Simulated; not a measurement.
# Y2Si4O10, BLYP: a self-consistent calculation at fixed positions

Program: an electronic-structure code (development build), plane waves with its own PAW datasets. The cell is a known structure type with other elements put in, then strained and with its atoms displaced. It was generated, and needn't be a real material.

## Input

Lengths are in Å, energies in eV and positions fractional. Keys for the starting density, mixing and convergence are left out.

```yaml
crystal:
  lattice:
    - [-6.844442, 0.072919, -0.045325]
    - [-1.238375, -4.010958, 2.863379]
    - [-1.331898, 4.221172, 3.125934]
  atoms:
    - { symbol: "Y", position: [0.741568, 0.866575, 0.693288] }
    - { symbol: "Y", position: [0.259033, 0.187413, 0.346145] }
    - { symbol: Si, position: [0.495559, 0.495618, 0.995596] }
    - { symbol: Si, position: [0.994748, 0.492482, 0.989766] }
    - { symbol: Si, position: [0.234362, 0.826262, 0.671227] }
    - { symbol: Si, position: [0.754913, 0.197366, 0.310539] }
    - { symbol: O, position: [0.251784, 0.427683, 0.079117] }
    - { symbol: O, position: [0.750259, 0.565467, 0.93975] }
    - { symbol: O, position: [0.083462, 0.133729, 0.780874] }
    - { symbol: O, position: [0.438294, 0.725712, 0.36022] }
    - { symbol: O, position: [0.894498, 0.877007, 0.243669] }
    - { symbol: O, position: [0.589927, 0.2669, 0.600451] }
    - { symbol: O, position: [0.585851, 0.213025, 0.134796] }
    - { symbol: O, position: [0.895818, 0.410938, 0.291069] }
    - { symbol: O, position: [0.383964, 0.818254, 0.901831] }
    - { symbol: O, position: [0.104508, 0.620629, 0.721704] }
kpoints:
  mp_grid: { grid: [3, 4, 4], shift: [0.0, 0.0, 0.0] }
magnetization:
  spin_polarized: false
scf:
  occupations: { method: fermi_dirac }
  lower_state_search: "off"
hamiltonian:
  pseudopotentials: { kind: paw }
  xc: blyp
basis:
  ecutwfc: 420
```

## Result

- Free energy: -15988.3583 eV per cell, -999.2724 eV per atom (its zero depends on the PAW datasets)
- Energy extrapolated to zero smearing: -15988.2617 eV per cell
- Valence electrons: 98
- k-points at the start of the run: 26
- Spin: not polarised

Electrons near each atom are the smooth valence density's integral over a sphere (radii in Å: Y 1.40, Si 1.40, O 0.95). The spheres may overlap, only waves up to 11 Å⁻¹ are summed, and the values aren't ionic charges.

| Atom | Electrons |
|---|---|
| Y 1 | 9.00 |
| Y 2 | 9.11 |
| Si 3 | 5.19 |
| Si 4 | 5.75 |
| Si 5 | 7.02 |
| Si 6 | 7.53 |
| O 7 | 5.90 |
| O 8 | 5.92 |
| O 9 | 6.01 |
| O 10 | 5.79 |
| O 11 | 5.92 |
| O 12 | 5.91 |
| O 13 | 5.95 |
| O 14 | 5.96 |
| O 15 | 5.82 |
| O 16 | 6.02 |

Long-wave Fourier components of the smooth valence density, as its integral over the cell times exp(-iG·r), in electrons:

| h k l | d, Å | Re | Im |
|---|---|---|---|
| 1 0 0 | 6.308 | -1.45 | 0.65 |
| 0 0 1 | 4.995 | 4.23 | -1.63 |
| 1 0 1 | 4.721 | -1.11 | 2.31 |
| 0 1 0 | 4.707 | -3.10 | -1.52 |
| 1 1 0 | 4.490 | -5.03 | 1.89 |
| 0 1 -1 | 4.109 | 3.43 | -1.16 |
| 1 1 -1 | 3.450 | -1.48 | -3.19 |
| 1 -1 1 | 3.437 | -1.02 | -1.34 |
| 1 0 -1 | 3.419 | 0.50 | -3.30 |
| 1 -1 0 | 3.316 | 0.34 | 0.09 |
| 1 1 1 | 3.239 | -0.54 | -0.71 |
| 2 0 1 | 3.163 | 15.6 | 0.19 |
| 2 0 0 | 3.154 | -6.81 | 0.11 |
| 2 1 0 | 3.096 | -14.3 | 0.46 |

This state isn't known to be the ground state.
